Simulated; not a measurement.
# Ca2Cu2Si2, r2SCAN: a self-consistent calculation at fixed positions

Program: an electronic-structure code (development build), plane waves with its own PAW datasets. The cell is a known structure type with other elements put in, then strained and with its atoms displaced. It was generated, and needn't be a real material.

## Input

Lengths are in Å, energies in eV and positions fractional. Keys for the starting density, mixing and convergence are left out.

```yaml
crystal:
  lattice:
    - [3.995736, 0.064231, -0.026947]
    - [-1.942242, 3.576382, 0.056396]
    - [-0.050067, 0.092086, 7.471322]
  atoms:
    - { symbol: Ca, position: [0.032106, 0.979931, 0.002193] }
    - { symbol: Ca, position: [0.952274, 0.017367, 0.514267] }
    - { symbol: Cu, position: [0.297081, 0.667941, 0.240267] }
    - { symbol: Cu, position: [0.628862, 0.312052, 0.737033] }
    - { symbol: Si, position: [0.317531, 0.635679, 0.767422] }
    - { symbol: Si, position: [0.696916, 0.386404, 0.24672] }
kpoints:
  mp_grid: { grid: [5, 5, 3], shift: [0.5, 0.0, 0.5] }
magnetization:
  spin_polarized: false
scf:
  occupations: { method: fermi_dirac }
  lower_state_search: "off"
hamiltonian:
  pseudopotentials: { kind: paw }
  xc: r2scan
basis:
  ecutwfc: 500
```

## Result

- Free energy: -18185.3930 eV per cell, -3030.8988 eV per atom (its zero depends on the PAW datasets)
- Energy extrapolated to zero smearing: -18185.3275 eV per cell
- Valence electrons: 66
- k-points at the start of the run: 38
- Spin: not polarised

Electrons near each atom are the smooth valence density's integral over a sphere (radii in Å: Ca 1.40, Cu 1.40, Si 1.40). The spheres may overlap, only waves up to 11 Å⁻¹ are summed, and the values aren't ionic charges.

| Atom | Electrons |
|---|---|
| Ca 1 | 8.65 |
| Ca 2 | 8.57 |
| Cu 3 | 18.86 |
| Cu 4 | 18.84 |
| Si 5 | 3.51 |
| Si 6 | 3.59 |

Long-wave Fourier components of the smooth valence density, as the integral over the cell of the density times exp(-iG·r), in electrons:

| h k l | d, Å | Re | Im |
|---|---|---|---|
| 0 0 1 | 7.469 | 0.11 | 0.62 |
| 0 0 2 | 3.735 | -21.9 | -5.58 |
| 0 1 0 | 3.606 | -3.29 | -0.58 |
| 1 0 0 | 3.542 | -4.11 | -2.99 |
| 1 -1 0 | 3.448 | -6.42 | -2.46 |
| 0 1 1 | 3.279 | 25.2 | 5.78 |
| 0 1 -1 | 3.217 | -25.2 | 1.13 |
| 1 0 -1 | 3.201 | 23.6 | 0.88 |
| 1 0 1 | 3.200 | -22.2 | -10.5 |
| 1 -1 -1 | 3.159 | -21.8 | -6.89 |
| 1 -1 1 | 3.103 | 21.7 | 2.26 |
| 0 1 2 | 2.627 | 21.7 | 1.29 |
| 1 0 -2 | 2.570 | 22.4 | 2.59 |
| 1 0 2 | 2.570 | 23.2 | 4.56 |

This state isn't known to be the ground state.
